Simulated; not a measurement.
# O2H2Na2, r2SCAN: a self-consistent calculation at fixed positions

Program: an electronic-structure code (development build), plane waves with its own PAW datasets. The cell is a slab in vacuum. It was generated, and needn't be a real material.

## Input

Lengths are in Å, energies in eV and positions fractional. Keys for the starting density, mixing and convergence are left out.

```yaml
crystal:
  lattice:
    - [3.236074, 0.0, 0.0]
    - [0.019687, 3.367887, 0.0]
    - [0.0, 0.0, 14.321308]
  atoms:
    - { symbol: O, position: [0.253733, 0.271682, 0.093266] }
    - { symbol: O, position: [0.138695, 0.772221, 0.294432] }
    - { symbol: H, position: [0.252076, 0.283376, 0.148086] }
    - { symbol: H, position: [0.156856, 0.771083, 0.235486] }
    - { symbol: Na, position: [0.652057, 0.236982, 0.319897] }
    - { symbol: Na, position: [0.764457, 0.73812, 0.069623] }
kpoints:
  mp_grid: { grid: [6, 5, 1], shift: [0.0, 0.0, 0.0] }
magnetization:
  spin_polarized: false
scf:
  occupations: { method: fermi_dirac }
  lower_state_search: "off"
hamiltonian:
  pseudopotentials: { kind: paw }
  xc: r2scan
basis:
  ecutwfc: 500
```

## Result

- Free energy: -4147.3736 eV per cell, -691.2289 eV per atom (its zero depends on the PAW datasets)
- Energy extrapolated to zero smearing: -4147.3736 eV per cell
- Valence electrons: 32
- k-points at the start of the run: 16
- Spin: not polarised

Electrons near each atom are the smooth valence density's integral over a sphere (radii in Å: O 0.95, H 0.66, Na 1.40). The spheres may overlap, only waves up to 11 Å⁻¹ are summed, and the values aren't ionic charges.

| Atom | Electrons |
|---|---|
| O 1 | 6.05 |
| O 2 | 5.98 |
| H 3 | 1.70 |
| H 4 | 1.46 |
| Na 5 | 8.39 |
| Na 6 | 8.40 |

Long-wave Fourier components of the smooth valence density, as its integral over the cell times exp(-iG·r), in electrons:

| h k l | d, Å | Re | Im |
|---|---|---|---|
| 0 0 1 | 14.321 | 8.27 | -22.6 |
| 0 0 2 | 7.161 | -3.83 | -3.32 |
| 0 0 3 | 4.774 | 11.9 | -6.94 |
| 0 0 4 | 3.580 | -3.93 | -22.1 |
| 0 1 0 | 3.368 | 0.02 | -0.01 |
| 0 1 1 | 3.279 | -2.72 | 2.85 |
| 0 1 -1 | 3.279 | -0.32 | 3.98 |
| 1 0 0 | 3.236 | -0.01 | 2.79 |
| 1 0 1 | 3.156 | 2.13 | 0.50 |
| 1 0 -1 | 3.156 | 0.46 | 0.32 |
| 0 1 2 | 3.048 | 1.58 | 4.26 |
| 0 1 -2 | 3.048 | -4.62 | 0.59 |
| 1 0 2 | 2.949 | -2.02 | 0.71 |
| 1 0 -2 | 2.949 | 2.03 | 4.28 |

This state isn't known to be the ground state.
